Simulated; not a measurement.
# Sb3Lu, r2SCAN: a self-consistent calculation at fixed positions

Program: an electronic-structure code (development build), plane waves with its own PAW datasets. The cell is a known structure type with other elements put in, at an estimated volume, with no exact symmetry. It was generated, and needn't be a real material.

## Input

Lengths are in Å, energies in eV and positions fractional. Keys for the starting density, mixing and convergence are left out.

```yaml
crystal:
  lattice:
    - [4.35496392, -0.02528814, -0.01198161]
    - [-0.02528814, 4.41336513, 0.02696308]
    - [-0.01198161, 0.02696308, 4.3764009]
  atoms:
    - { symbol: Sb, position: [0.056719, 0.533289, 0.452129] }
    - { symbol: Sb, position: [0.409027, 0.005575, 0.497742] }
    - { symbol: Sb, position: [0.457554, 0.438002, 0.998007] }
    - { symbol: Lu, position: [0.013932, 0.979066, 0.982492] }
kpoints:
  mp_grid: { grid: [4, 4, 4], shift: [0.0, 0.0, 0.0] }
magnetization:
  spin_polarized: false
scf:
  occupations: { method: fermi_dirac }
  lower_state_search: "off"
hamiltonian:
  pseudopotentials: { kind: paw }
  xc: r2scan
basis:
  ecutwfc: 500
```

## Result

- Free energy: -34238.4546 eV per cell, -8559.6137 eV per atom (its zero depends on the PAW datasets)
- Energy extrapolated to zero smearing: -34238.4125 eV per cell
- Valence electrons: 70
- k-points at the start of the run: 36
- Spin: not polarised

Electrons near each atom are the smooth valence density's integral over a sphere (radii in Å: Sb 1.40, Lu 1.40). The spheres may overlap, only waves up to 11 Å⁻¹ are summed, and the values aren't ionic charges.

| Atom | Electrons |
|---|---|
| Sb 1 | 13.52 |
| Sb 2 | 13.53 |
| Sb 3 | 13.43 |
| Lu 4 | 23.20 |

Long-wave Fourier components of the smooth valence density, as its integral over the cell times exp(-iG·r), in electrons:

| h k l | d, Å | Re | Im |
|---|---|---|---|
| 0 1 0 | 4.413 | 10.0 | 0.34 |
| 0 0 1 | 4.376 | 9.48 | -1.14 |
| 1 0 0 | 4.355 | 10.5 | -14.9 |
| 0 1 1 | 3.127 | 8.56 | 1.61 |
| 1 -1 0 | 3.118 | 9.63 | -8.94 |
| 1 0 -1 | 3.095 | 8.78 | 4.58 |
| 0 1 -1 | 3.088 | 7.77 | -6.98 |
| 1 1 0 | 3.082 | 9.07 | 6.43 |
| 1 0 1 | 3.079 | 7.19 | 3.29 |
| 1 -1 -1 | 2.554 | 35.6 | -5.13 |
| 1 1 1 | 2.525 | 34.9 | 9.00 |
| 1 -1 1 | 2.524 | 36.5 | 3.02 |
| 1 1 -1 | 2.514 | 32.7 | 1.52 |
| 0 2 0 | 2.206 | 30.5 | 5.04 |

This state isn't known to be the ground state.
